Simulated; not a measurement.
# Ca2Al2F8O4, PBE: a self-consistent calculation at fixed positions

Program: an electronic-structure code (development build), plane waves with its own PAW datasets. The cell is strained, with displaced atoms. It was generated, and needn't be a real material.

## Input

Lengths are in Å, energies in eV and positions fractional. Keys for the starting density, mixing and convergence are left out.

```yaml
crystal:
  lattice:
    - [5.044055, 0.110303, -0.186664]
    - [-2.243371, 6.288773, 0.179441]
    - [-0.895688, -1.551465, 6.794392]
  atoms:
    - { symbol: Ca, position: [0.374322, 0.383716, 0.220439] }
    - { symbol: Ca, position: [0.647982, 0.60642, 0.781689] }
    - { symbol: Al, position: [0.992259, 0.82671, 0.334213] }
    - { symbol: Al, position: [0.023959, 0.163791, 0.665627] }
    - { symbol: F, position: [0.230096, 0.68871, 0.304155] }
    - { symbol: F, position: [0.776247, 0.317603, 0.695998] }
    - { symbol: F, position: [0.193343, 0.021746, 0.198099] }
    - { symbol: F, position: [0.820544, 0.984864, 0.782718] }
    - { symbol: F, position: [0.73604, 0.670289, 0.114809] }
    - { symbol: F, position: [0.258254, 0.324754, 0.88618] }
    - { symbol: F, position: [0.240895, 0.378243, 0.525419] }
    - { symbol: F, position: [0.767375, 0.627626, 0.461543] }
    - { symbol: O, position: [0.78661, 0.259828, 0.14842] }
    - { symbol: O, position: [0.216502, 0.748849, 0.8519] }
    - { symbol: O, position: [0.22978, 0.980351, 0.580894] }
    - { symbol: O, position: [0.764278, 0.010639, 0.4125] }
kpoints:
  mp_grid: { grid: [4, 3, 3], shift: [0.0, 0.5, 0.0] }
magnetization:
  spin_polarized: false
scf:
  occupations: { method: fermi_dirac }
  lower_state_search: "off"
hamiltonian:
  pseudopotentials: { kind: paw }
  xc: pbe
basis:
  ecutwfc: 420
```

## Result

- Free energy: -13448.6881 eV per cell, -840.5430 eV per atom (its zero depends on the PAW datasets)
- Energy extrapolated to zero smearing: -13448.3856 eV per cell
- Valence electrons: 106
- k-points at the start of the run: 19
- Spin: not polarised

Electrons near each atom are the smooth valence density's integral over a sphere (radii in Å: Ca 1.40, Al 1.40, F 0.96, O 0.95). The spheres may overlap, only waves up to 11 Å⁻¹ are summed, and the values aren't ionic charges.

| Atom | Electrons |
|---|---|
| Ca 1 | 8.45 |
| Ca 2 | 8.41 |
| Al 3 | 4.21 |
| Al 4 | 4.24 |
| F 5 | 6.73 |
| F 6 | 6.70 |
| F 7 | 6.69 |
| F 8 | 6.74 |
| F 9 | 6.78 |
| F 10 | 6.78 |
| F 11 | 6.71 |
| F 12 | 6.73 |
| O 13 | 5.14 |
| O 14 | 5.13 |
| O 15 | 5.44 |
| O 16 | 5.37 |

Long-wave Fourier components of the smooth valence density, as its integral over the cell times exp(-iG·r), in electrons:

| h k l | d, Å | Re | Im |
|---|---|---|---|
| 0 0 1 | 6.779 | -5.85 | -0.60 |
| 0 1 0 | 6.202 | -7.66 | -0.12 |
| 0 1 -1 | 5.131 | -5.55 | -0.98 |
| 1 0 0 | 4.667 | 3.37 | 0.23 |
| 1 -1 0 | 4.569 | 19.4 | -1.94 |
| 1 0 -1 | 4.327 | 5.74 | -1.88 |
| 0 1 1 | 4.169 | 0.39 | -0.34 |
| 1 -1 -1 | 3.917 | 7.44 | -0.68 |
| 1 -1 1 | 3.673 | -2.52 | -0.98 |
| 1 0 1 | 3.494 | -11.5 | 1.19 |
| 0 0 2 | 3.389 | -16.8 | 0.00 |
| 0 1 -2 | 3.271 | 10.5 | 1.58 |
| 1 1 -1 | 3.267 | -2.82 | -2.07 |
| 1 1 0 | 3.228 | 5.58 | -0.78 |

This state isn't known to be the ground state.
